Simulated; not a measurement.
# AlCl6, PBE: a self-consistent calculation at fixed positions

Program: an electronic-structure code (development build), plane waves with its own PAW datasets. The system is an isolated atom, molecule or cluster in a periodic box.

## Input

Lengths are in Å, energies in eV and positions fractional. Keys for the starting density, mixing and convergence are left out.

```yaml
crystal:
  lattice:
    - [11.493347, 0.0, 0.0]
    - [0.0, 10.707504, 0.0]
    - [0.0, 0.0, 11.240792]
  atoms:
    - { symbol: Al, position: [0.503549866, 0.495459468, 0.492193436] }
    - { symbol: Cl, position: [0.579955513, 0.629511384, 0.400180758] }
    - { symbol: Cl, position: [0.507228385, 0.602451428, 0.6470882] }
    - { symbol: Cl, position: [0.415540569, 0.370488616, 0.591945429] }
    - { symbol: Cl, position: [0.497578292, 0.377869009, 0.3529118] }
    - { symbol: Cl, position: [0.654843096, 0.426236132, 0.547755427] }
    - { symbol: Cl, position: [0.345156904, 0.583604622, 0.444172315] }
kpoints:
  mp_grid: { grid: [1, 1, 1], shift: [0.0, 0.0, 0.0] }
magnetization:
  spin_polarized: true
scf:
  occupations: { method: cold, width: 0.0546 }
hamiltonian:
  pseudopotentials: { kind: paw }
  xc: pbe
basis:
  ecutwfc: 420
```

## Result

- Free energy: -7015.1044 eV per cell, -1002.1578 eV per atom (its zero depends on the PAW datasets)
- Energy extrapolated to zero smearing: -7015.1044 eV per cell
- Valence electrons: 45
- k-points at the start of the run: 1
- Spin: collinear
- Total spin moment of the cell: about 3.0 μB

Electrons near each atom are the smooth valence density's integral over a sphere (radii in Å: Al 1.40, Cl 1.28). The spheres may overlap, only waves up to 11 Å⁻¹ are summed, and the values aren't ionic charges. The spin moments are the program's own, from other spheres that don't overlap.

| Atom | Electrons | Spin moment, μB |
|---|---|---|
| Al 1 | 4.76 | -0.01 |
| Cl 2 | 6.25 | 0.28 |
| Cl 3 | 6.17 | 0.37 |
| Cl 4 | 6.22 | 0.32 |
| Cl 5 | 6.23 | 0.28 |
| Cl 6 | 6.24 | 0.31 |
| Cl 7 | 6.16 | 0.35 |

Long-wave Fourier components of the smooth valence density, as its integral over the cell times exp(-iG·r), in electrons:

| h k l | d, Å | Re | Im |
|---|---|---|---|
| 1 0 0 | 11.493 | -35.1 | 0.08 |
| 0 0 1 | 11.241 | -34.2 | -0.75 |
| 0 1 0 | 10.707 | -33.4 | -0.34 |
| 1 0 1 | 8.036 | 25.7 | 0.56 |
| 1 0 -1 | 8.036 | 25.9 | -0.62 |
| 1 1 0 | 7.834 | 25.8 | 0.17 |
| 1 -1 0 | 7.834 | 25.5 | -0.67 |
| 0 1 1 | 7.753 | 26.2 | 0.39 |
| 0 1 -1 | 7.753 | 25.0 | 0.16 |
| 1 1 1 | 6.427 | -18.2 | -0.40 |
| 1 1 -1 | 6.427 | -21.4 | 0.17 |
| 1 -1 1 | 6.427 | -18.4 | 0.73 |
| 1 -1 -1 | 6.427 | -18.1 | 0.29 |
| 2 0 0 | 5.747 | 15.0 | -0.27 |

This state isn't known to be the ground state.
